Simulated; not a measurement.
# CdMgC2O6, PBE: a self-consistent calculation at fixed positions

Program: an electronic-structure code (development build), plane waves with its own PAW datasets. The cell is strained, with displaced atoms. It was generated, and needn't be a real material.

## Input

Lengths are in Å, energies in eV and positions fractional. Keys for the starting density, mixing and convergence are left out.

```yaml
crystal:
  lattice:
    - [2.341655, 4.06716, 0.007285]
    - [-2.347609, 4.070598, 0.009007]
    - [0.000106, -2.702319, 5.116499]
  atoms:
    - { symbol: Cd, position: [0.990477, 0.999224, 0.993555] }
    - { symbol: Mg, position: [0.502477, 0.504455, 0.491332] }
    - { symbol: C, position: [0.249693, 0.245764, 0.743059] }
    - { symbol: C, position: [0.738318, 0.782837, 0.283079] }
    - { symbol: O, position: [0.776176, 0.755226, 0.832407] }
    - { symbol: O, position: [0.296923, 0.762949, 0.848173] }
    - { symbol: O, position: [0.76389, 0.315275, 0.836753] }
    - { symbol: O, position: [0.258543, 0.215774, 0.165476] }
    - { symbol: O, position: [0.705311, 0.218587, 0.164124] }
    - { symbol: O, position: [0.233003, 0.683456, 0.172407] }
kpoints:
  mp_grid: { grid: [5, 5, 4], shift: [0.0, 0.5, 0.0] }
magnetization:
  spin_polarized: false
scf:
  occupations: { method: fermi_dirac, width: 0.1058 }
  lower_state_search: "off"
hamiltonian:
  pseudopotentials: { kind: paw }
  xc: pbe
total_charge: -2
basis:
  ecutwfc: 420
```

## Result

- Free energy: -14027.4319 eV per cell, -1402.7432 eV per atom (its zero depends on the PAW datasets)
- Energy extrapolated to zero smearing: -14027.3446 eV per cell
- Valence electrons: 76
- k-points at the start of the run: 51
- Spin: not polarised

Electrons near each atom are the smooth valence density's integral over a sphere (radii in Å: Cd 1.40, Mg 1.40, C 1.06, O 0.95). The spheres may overlap, only waves up to 11 Å⁻¹ are summed, and the values aren't ionic charges.

| Atom | Electrons |
|---|---|
| Cd 1 | 23.80 |
| Mg 2 | 9.53 |
| C 3 | 3.05 |
| C 4 | 3.06 |
| O 5 | 5.92 |
| O 6 | 5.96 |
| O 7 | 5.84 |
| O 8 | 5.78 |
| O 9 | 5.95 |
| O 10 | 5.78 |

Long-wave Fourier components of the smooth valence density, as its integral over the cell times exp(-iG·r), in electrons:

| h k l | d, Å | Re | Im |
|---|---|---|---|
| 0 0 1 | 5.122 | 24.4 | -0.09 |
| 0 1 0 | 3.933 | 6.69 | 0.44 |
| 1 1 -1 | 3.929 | 5.91 | 1.39 |
| 1 0 0 | 3.927 | 5.91 | 1.02 |
| 1 1 0 | 3.602 | 24.9 | 1.62 |
| 0 1 -1 | 3.590 | 25.1 | 0.16 |
| 1 0 -1 | 3.588 | 25.3 | -1.80 |
| 0 1 1 | 2.796 | 14.9 | -0.74 |
| 1 0 1 | 2.792 | 14.6 | 1.95 |
| 1 1 -2 | 2.788 | 14.8 | -2.32 |
| 0 0 2 | 2.561 | 3.68 | 2.64 |
| 1 1 1 | 2.457 | 13.5 | 1.01 |
| 1 0 -2 | 2.449 | 12.3 | -0.01 |
| 0 1 -2 | 2.449 | 13.4 | 1.10 |

This state isn't known to be the ground state.
